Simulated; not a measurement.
# C6Sc2Al6, PBE: a self-consistent calculation at fixed positions

Program: an electronic-structure code (development build), plane waves with its own PAW datasets. The cell is disordered. It was generated, and needn't be a real material.

## Input

Lengths are in Å, energies in eV and positions fractional. Keys for the starting density, mixing and convergence are left out.

```yaml
crystal:
  lattice:
    - [6.513866, -0.8897, 0.387515]
    - [-0.204383, 5.786535, -0.311179]
    - [-0.542331, 0.00965, 4.618534]
  atoms:
    - { symbol: C, position: [0.064293, 0.103432, 0.100822] }
    - { symbol: C, position: [0.626598, 0.731544, 0.311393] }
    - { symbol: C, position: [0.446864, 0.936054, 0.377453] }
    - { symbol: C, position: [0.600327, 0.361716, 0.259334] }
    - { symbol: C, position: [0.592869, 0.835077, 0.684454] }
    - { symbol: C, position: [0.525279, 0.524974, 0.573488] }
    - { symbol: Sc, position: [0.273946, 0.792531, 0.906521] }
    - { symbol: Sc, position: [0.935901, 0.993853, 0.580947] }
    - { symbol: Al, position: [0.288203, 0.291054, 0.73469] }
    - { symbol: Al, position: [0.784893, 0.394054, 0.750796] }
    - { symbol: Al, position: [0.290155, 0.416077, 0.23656] }
    - { symbol: Al, position: [0.884543, 0.743956, 0.064234] }
    - { symbol: Al, position: [0.676279, 0.047701, 0.075296] }
    - { symbol: Al, position: [0.92534, 0.383379, 0.279628] }
kpoints:
  mp_grid: { grid: [3, 3, 4], shift: [0.5, 0.0, 0.0] }
magnetization:
  spin_polarized: false
scf:
  occupations: { method: methfessel_paxton, width: 0.0979 }
  lower_state_search: "off"
hamiltonian:
  pseudopotentials: { kind: paw }
  xc: pbe
basis:
  ecutwfc: 420
```

## Result

- Free energy: -8986.7853 eV per cell, -641.9132 eV per atom (its zero depends on the PAW datasets)
- Energy extrapolated to zero smearing: -8986.7852 eV per cell
- Valence electrons: 64
- k-points at the start of the run: 19
- Spin: not polarised

Electrons near each atom are the smooth valence density's integral over a sphere (radii in Å: C 1.06, Sc 1.40, Al 1.40). The spheres may overlap, only waves up to 11 Å⁻¹ are summed, and the values aren't ionic charges.

| Atom | Electrons |
|---|---|
| C 1 | 3.65 |
| C 2 | 3.76 |
| C 3 | 3.52 |
| C 4 | 3.64 |
| C 5 | 3.73 |
| C 6 | 3.85 |
| Sc 7 | 9.64 |
| Sc 8 | 9.89 |
| Al 9 | 2.37 |
| Al 10 | 2.47 |
| Al 11 | 2.68 |
| Al 12 | 2.72 |
| Al 13 | 2.80 |
| Al 14 | 2.80 |

Long-wave Fourier components of the smooth valence density, as its integral over the cell times exp(-iG·r), in electrons:

| h k l | d, Å | Re | Im |
|---|---|---|---|
| 1 0 0 | 6.472 | -2.48 | 1.09 |
| 0 1 0 | 5.702 | 9.89 | 8.59 |
| 1 -1 0 | 4.709 | 5.38 | 5.44 |
| 0 0 1 | 4.635 | -2.95 | 1.60 |
| 1 1 0 | 3.947 | 12.3 | -6.54 |
| 1 0 -1 | 3.893 | -1.91 | -12.5 |
| 0 1 -1 | 3.703 | 3.63 | -1.62 |
| 1 0 1 | 3.655 | 4.52 | -6.39 |
| 0 1 1 | 3.499 | -7.45 | 5.81 |
| 1 -1 -1 | 3.304 | -7.70 | -3.21 |
| 1 -1 1 | 3.303 | -13.0 | -4.49 |
| 2 0 0 | 3.236 | 4.24 | 0.54 |
| 1 1 -1 | 3.132 | 2.31 | -7.59 |
| 2 -1 0 | 3.055 | 5.03 | 9.72 |

This state isn't known to be the ground state.
